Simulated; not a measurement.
# H8Ba4, a composed functional: a self-consistent calculation at fixed positions

Program: an electronic-structure code (development build), plane waves with its own PAW datasets. The cell matches entry 8103886 of the Crystallography Open Database, at 1.001 times its volume per atom.

## Input

Lengths are in Å, energies in eV and positions fractional. Keys for the starting density, mixing and convergence are left out.

```yaml
crystal:
  lattice:
    - [6.794079, 0.0, 0.0]
    - [0.0, 4.169276, 0.0]
    - [0.0, 0.0, 7.860405]
  atoms:
    - { symbol: H, position: [0.043, 0.25, 0.174] }
    - { symbol: H, position: [0.457, 0.75, 0.674] }
    - { symbol: H, position: [0.543, 0.25, 0.326] }
    - { symbol: H, position: [0.957, 0.75, 0.826] }
    - { symbol: Ba, position: [0.26029, 0.25, 0.88863] }
    - { symbol: Ba, position: [0.23971, 0.75, 0.38863] }
    - { symbol: Ba, position: [0.76029, 0.25, 0.61137] }
    - { symbol: Ba, position: [0.73971, 0.75, 0.11137] }
    - { symbol: H, position: [0.646, 0.25, 0.9135] }
    - { symbol: H, position: [0.854, 0.75, 0.4135] }
    - { symbol: H, position: [0.146, 0.25, 0.5865] }
    - { symbol: H, position: [0.354, 0.75, 0.0865] }
kpoints:
  mp_grid: { grid: [3, 4, 3], shift: [0.0, 0.0, 0.5] }
magnetization:
  spin_polarized: false
scf:
  occupations: { method: cold, width: 0.147 }
  lower_state_search: "off"
hamiltonian:
  pseudopotentials: { kind: paw }
  xc: { exchange: { rpbe: 0.72, rpw86: 0.28 }, correlation: pbesol }
basis:
  ecutwfc: 420
```

## Result

- Free energy: -24066.8073 eV per cell, -2005.5673 eV per atom (its zero depends on the PAW datasets)
- Energy extrapolated to zero smearing: -24066.8073 eV per cell
- Valence electrons: 48
- k-points at the start of the run: 12
- Spin: not polarised

Electrons near each atom are the smooth valence density's integral over a sphere (radii in Å: H 0.66, Ba 1.40). The spheres may overlap, only waves up to 11 Å⁻¹ are summed, and the values aren't ionic charges.

| Atom | Electrons |
|---|---|
| H 1 | 0.63 |
| H 2 | 0.63 |
| H 3 | 0.63 |
| H 4 | 0.63 |
| Ba 5 | 7.36 |
| Ba 6 | 7.36 |
| Ba 7 | 7.36 |
| Ba 8 | 7.36 |
| H 9 | 0.67 |
| H 10 | 0.67 |
| H 11 | 0.67 |
| H 12 | 0.67 |

Long-wave Fourier components of the smooth valence density, as its integral over the cell times exp(-iG·r), in electrons:

| h k l | d, Å | Re | Im |
|---|---|---|---|
| 1 0 1 | 5.140 | -1.67 | 0.00 |
| 1 0 -1 | 5.140 | -1.67 | 0.00 |
| 0 0 2 | 3.930 | 3.10 | 0.00 |
| 0 1 1 | 3.683 | 10.8 | 0.00 |
| 0 1 -1 | 3.683 | -10.8 | 0.00 |
| 1 0 2 | 3.402 | 13.2 | 0.00 |
| 1 0 -2 | 3.402 | -13.2 | 0.00 |
| 2 0 0 | 3.397 | -14.7 | 0.00 |
| 1 1 1 | 3.238 | -10.0 | 0.00 |
| 1 1 -1 | 3.238 | -10.0 | 0.00 |
| 1 -1 1 | 3.238 | 10.0 | 0.00 |
| 1 -1 -1 | 3.238 | 10.0 | 0.00 |
| 2 0 1 | 3.118 | -1.00 | 0.00 |
| 2 0 -1 | 3.118 | 1.00 | 0.00 |

This state isn't known to be the ground state.
